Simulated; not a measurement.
# Fe2Cr4O8, r2SCAN: a self-consistent calculation at fixed positions

Program: an electronic-structure code (development build), plane waves with its own PAW datasets. The cell is a known structure type with other elements put in, at an estimated volume. It was generated, and needn't be a real material.

## Input

Lengths are in Å, energies in eV and positions fractional. Keys for the starting density, mixing and convergence are left out.

```yaml
crystal:
  lattice:
    - [0.0, 4.119543, 4.119543]
    - [4.119543, 0.0, 4.119543]
    - [4.119543, 4.119543, 0.0]
  atoms:
    - { symbol: Fe, position: [0.125, 0.125, 0.125] }
    - { symbol: Fe, position: [0.875, 0.875, 0.875] }
    - { symbol: Cr, position: [0.5, 0.5, 0.5] }
    - { symbol: Cr, position: [0.0, 0.5, 0.5] }
    - { symbol: Cr, position: [0.5, 0.5, 0.0] }
    - { symbol: Cr, position: [0.5, 0.0, 0.5] }
    - { symbol: O, position: [0.2662, 0.2662, 0.2662] }
    - { symbol: O, position: [0.2986, 0.7338, 0.7338] }
    - { symbol: O, position: [0.2662, 0.2662, 0.7014] }
    - { symbol: O, position: [0.7338, 0.2986, 0.7338] }
    - { symbol: O, position: [0.7014, 0.2662, 0.2662] }
    - { symbol: O, position: [0.7338, 0.7338, 0.7338] }
    - { symbol: O, position: [0.2662, 0.7014, 0.2662] }
    - { symbol: O, position: [0.7338, 0.7338, 0.2986] }
kpoints:
  mp_grid: { grid: [4, 4, 4], shift: [0.0, 0.0, 0.0] }
magnetization:
  spin_polarized: false
scf:
  occupations: { method: fermi_dirac, width: 0.0193 }
  lower_state_search: "off"
hamiltonian:
  pseudopotentials: { kind: paw }
  xc: r2scan
basis:
  ecutwfc: 500
```

## Result

- Free energy: -27047.0596 eV per cell, -1931.9328 eV per atom (its zero depends on the PAW datasets)
- Energy extrapolated to zero smearing: -27047.0427 eV per cell
- Valence electrons: 136
- k-points at the start of the run: 8
- Spin: not polarised

Electrons near each atom are the smooth valence density's integral over a sphere (radii in Å: Fe 1.40, Cr 1.40, O 0.95). The spheres may overlap, only waves up to 11 Å⁻¹ are summed, and the values aren't ionic charges.

| Atom | Electrons |
|---|---|
| Fe 1 | 15.68 |
| Fe 2 | 15.68 |
| Cr 3 | 14.60 |
| Cr 4 | 14.60 |
| Cr 5 | 14.60 |
| Cr 6 | 14.60 |
| O 7 | 5.81 |
| O 8 | 5.81 |
| O 9 | 5.81 |
| O 10 | 5.81 |
| O 11 | 5.81 |
| O 12 | 5.81 |
| O 13 | 5.81 |
| O 14 | 5.81 |

Long-wave Fourier components of the smooth valence density, as its integral over the cell times exp(-iG·r), in electrons:

| h k l | d, Å | Re | Im |
|---|---|---|---|
| 0 0 1 | 4.757 | -10.3 | 0.00 |
| 0 1 0 | 4.757 | -10.3 | 0.00 |
| 1 0 0 | 4.757 | -10.3 | 0.00 |
| 1 1 1 | 4.757 | 10.3 | 0.00 |
| 0 1 -1 | 2.913 | 23.8 | 0.00 |
| 1 0 -1 | 2.913 | 23.8 | 0.00 |
| 1 1 2 | 2.913 | -23.8 | 0.00 |
| 1 2 1 | 2.913 | -23.8 | 0.00 |
| 1 -1 0 | 2.913 | 23.8 | 0.00 |
| 2 1 1 | 2.913 | -23.8 | 0.00 |
| 0 1 2 | 2.484 | -28.9 | 0.00 |
| 0 2 1 | 2.484 | -28.9 | 0.00 |
| 1 0 2 | 2.484 | -28.9 | 0.00 |
| 1 1 -1 | 2.484 | 28.9 | 0.00 |

This state isn't known to be the ground state.
